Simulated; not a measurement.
# GdMg, PBE: a self-consistent calculation at fixed positions

Program: an electronic-structure code (development build), plane waves with its own PAW datasets. The cell is a known structure type with other elements put in, at an estimated volume. It was generated, and needn't be a real material.

## Input

Lengths are in Å, energies in eV and positions fractional. Keys for the starting density, mixing and convergence are left out.

```yaml
crystal:
  lattice:
    - [3.852561, 0.0, 0.0]
    - [0.0, 3.852561, 0.0]
    - [0.0, 0.0, 3.852561]
  atoms:
    - { symbol: Gd, position: [0.0, 0.0, 0.0] }
    - { symbol: Mg, position: [0.5, 0.5, 0.5] }
kpoints:
  mp_grid: { grid: [5, 5, 5], shift: [0.5, 0.5, 0.5] }
magnetization:
  spin_polarized: false
scf:
  occupations: { method: fermi_dirac }
  lower_state_search: "off"
hamiltonian:
  pseudopotentials: { kind: paw }
  xc: pbe
basis:
  ecutwfc: 420
```

## Result

- Free energy: -11249.2447 eV per cell, -5624.6224 eV per atom (its zero depends on the PAW datasets)
- Energy extrapolated to zero smearing: -11248.8088 eV per cell
- Valence electrons: 28
- k-points at the start of the run: 10
- Spin: not polarised

Electrons near each atom are the smooth valence density's integral over a sphere (radii in Å: Gd 1.40, Mg 1.40). The spheres may overlap, only waves up to 11 Å⁻¹ are summed, and the values aren't ionic charges.

| Atom | Electrons |
|---|---|
| Gd 1 | 15.80 |
| Mg 2 | 8.96 |

Long-wave Fourier components of the smooth valence density, as its integral over the cell times exp(-iG·r), in electrons:

| h k l | d, Å | Re | Im |
|---|---|---|---|
| 0 0 1 | 3.853 | 4.68 | 0.00 |
| 0 1 0 | 3.853 | 4.68 | 0.00 |
| 1 0 0 | 3.853 | 4.68 | 0.00 |
| 0 1 1 | 2.724 | 16.4 | 0.00 |
| 0 1 -1 | 2.724 | 16.4 | 0.00 |
| 1 0 1 | 2.724 | 16.4 | 0.00 |
| 1 0 -1 | 2.724 | 16.4 | 0.00 |
| 1 1 0 | 2.724 | 16.4 | 0.00 |
| 1 -1 0 | 2.724 | 16.4 | 0.00 |
| 1 1 1 | 2.224 | 1.74 | 0.00 |
| 1 1 -1 | 2.224 | 1.74 | 0.00 |
| 1 -1 1 | 2.224 | 1.74 | 0.00 |
| 1 -1 -1 | 2.224 | 1.74 | 0.00 |
| 0 0 2 | 1.926 | 11.9 | 0.00 |

This state isn't known to be the ground state.
